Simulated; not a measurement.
# PtSbMn, PBE0 with spin-orbit coupling: a self-consistent calculation at fixed positions

Program: an electronic-structure code (development build), plane waves with its own PAW datasets. The cell is a known structure type with other elements put in, at an estimated volume. It was generated, and needn't be a real material.

## Input

Lengths are in Å, energies in eV and positions fractional. Keys for the starting density, mixing and convergence are left out.

```yaml
crystal:
  lattice:
    - [0.0, 3.068841, 3.068841]
    - [3.068841, 0.0, 3.068841]
    - [3.068841, 3.068841, 0.0]
  atoms:
    - { symbol: Pt, position: [0.5, 0.5, 0.5] }
    - { symbol: Sb, position: [0.0, 0.0, 0.0] }
    - { symbol: Mn, position: [0.25, 0.25, 0.25], spin: 4.5, spin_axis: [0.70711, 0.70711, 0.0] }
kpoints:
  mp_grid: { grid: [3, 3, 3], shift: [0, 0, 0] }
magnetization:
  noncollinear: true
  spin_orbit: true
scf:
  occupations: { method: methfessel_paxton, width: 0.0726 }
hamiltonian:
  pseudopotentials: { kind: paw_fr }
  xc: pbe0
basis:
  ecutwfc: 420
```

## Result

The hybrid ran on the mesh above. Its free energy and density were then corrected to a 5×5×5 mesh, by adding the change that a PBE run showed between the two meshes.

- Free energy: -22918.4163 eV per cell, -7639.4721 eV per atom (its zero depends on the PAW datasets)
- Valence electrons: 48
- k-points at the start of the run: 12
- Spin: spinor wavefunctions
- Total spin moment of the cell: about (2.9, 2.9, 0.0) μB

Electrons near each atom are the smooth valence density's integral over a sphere (radii in Å: Pt 1.40, Sb 1.40, Mn 1.40). The spheres may overlap, only waves up to 11 Å⁻¹ are summed, and the values aren't ionic charges. The spin moments are the program's own, under a smooth weight round each atom that overlaps its neighbours', so an atom can show some of a neighbour's spin and they needn't add up to the total.

| Atom | Electrons | Spin moment (x, y, z), μB |
|---|---|---|
| Pt 1 | 17.00 | 0.02, 0.02, 0.00 |
| Sb 2 | 13.20 | -0.11, -0.11, 0.00 |
| Mn 3 | 14.51 | 2.58, 2.58, 0.00 |

Long-wave Fourier components of the smooth valence density, as its integral over the cell times exp(-iG·r), in electrons:

| h k l | d, Å | Re | Im |
|---|---|---|---|
| 0 0 1 | 3.544 | -2.43 | -11.3 |
| 0 1 0 | 3.544 | -2.44 | -11.3 |
| 1 0 0 | 3.544 | -2.44 | -11.3 |
| 1 1 1 | 3.544 | -2.43 | 11.3 |
| 0 1 1 | 3.069 | 9.62 | 0.00 |
| 1 0 1 | 3.069 | 9.62 | 0.00 |
| 1 1 0 | 3.069 | 9.61 | -0.01 |
| 1 2 1 | 2.170 | 21.9 | 0.00 |
| 2 1 1 | 2.170 | 21.9 | 0.00 |
| 0 1 -1 | 2.170 | 21.9 | 0.00 |
| 1 0 -1 | 2.170 | 21.9 | 0.00 |
| 1 1 2 | 2.170 | 21.9 | 0.00 |
| 1 -1 0 | 2.170 | 21.9 | 0.00 |
| 0 1 2 | 1.851 | -0.19 | 6.87 |

This state isn't known to be the ground state.
